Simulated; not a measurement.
# SeRb2Cl6, PBE: a self-consistent calculation at fixed positions

Program: an electronic-structure code (development build), plane waves with its own PAW datasets. The cell is a slab in vacuum. It was generated, and needn't be a real material.

## Input

Lengths are in Å, energies in eV and positions fractional. Keys for the starting density, mixing and convergence are left out.

```yaml
crystal:
  lattice:
    - [7.217519, 0.0, 0.0]
    - [3.688186, 6.23518, 0.0]
    - [0.0, 0.0, 17.04632]
  atoms:
    - { symbol: Se, position: [0.16615, 0.169994, 0.173675] }
    - { symbol: Rb, position: [0.500324, 0.504067, 0.256503] }
    - { symbol: Rb, position: [0.835229, 0.831268, 0.085033] }
    - { symbol: Cl, position: [0.008755, 0.489331, 0.250574] }
    - { symbol: Cl, position: [0.493262, 0.999763, 0.252016] }
    - { symbol: Cl, position: [0.332713, 0.843294, 0.091368] }
    - { symbol: Cl, position: [0.845268, 0.330603, 0.089257] }
    - { symbol: Cl, position: [0.328915, 0.327467, 0.089204] }
    - { symbol: Cl, position: [0.006661, 0.01616, 0.252703] }
kpoints:
  mp_grid: { grid: [3, 3, 1], shift: [0.5, 0.0, 0.0] }
magnetization:
  spin_polarized: false
scf:
  occupations: { method: fermi_dirac }
  lower_state_search: "off"
hamiltonian:
  pseudopotentials: { kind: paw }
  xc: pbe
basis:
  ecutwfc: 420
```

## Result

- Free energy: -18490.6338 eV per cell, -2054.5149 eV per atom (its zero depends on the PAW datasets)
- Energy extrapolated to zero smearing: -18490.6338 eV per cell
- Valence electrons: 76
- k-points at the start of the run: 5
- Spin: not polarised

Electrons near each atom are the smooth valence density's integral over a sphere (radii in Å: Se 1.40, Rb 1.40, Cl 1.28). The spheres may overlap, only waves up to 11 Å⁻¹ are summed, and the values aren't ionic charges.

| Atom | Electrons |
|---|---|
| Se 1 | 14.76 |
| Rb 2 | 7.43 |
| Rb 3 | 7.43 |
| Cl 4 | 6.18 |
| Cl 5 | 6.17 |
| Cl 6 | 6.16 |
| Cl 7 | 6.15 |
| Cl 8 | 6.16 |
| Cl 9 | 6.18 |

Long-wave Fourier components of the smooth valence density, as the integral over the cell of the density times exp(-iG·r), in electrons:

| h k l | d, Å | Re | Im |
|---|---|---|---|
| 0 0 1 | 17.046 | 31.6 | -58.7 |
| 0 0 2 | 8.523 | -23.8 | -35.7 |
| 1 1 0 | 6.281 | -7.81 | -13.2 |
| 0 1 0 | 6.235 | 6.82 | -12.7 |
| 1 0 0 | 6.212 | 7.17 | -12.6 |
| 1 1 1 | 5.894 | -16.8 | 1.00 |
| 1 1 -1 | 5.894 | 7.12 | -11.2 |
| 0 1 1 | 5.856 | -7.33 | -10.6 |
| 0 1 -1 | 5.856 | 15.4 | 0.33 |
| 1 0 1 | 5.837 | -6.96 | -10.7 |
| 1 0 -1 | 5.837 | 15.8 | 0.62 |
| 0 0 3 | 5.682 | -14.7 | 1.84 |
| 1 1 2 | 5.056 | -6.89 | 15.5 |
| 1 1 -2 | 5.056 | 11.4 | 1.10 |

This state isn't known to be the ground state.
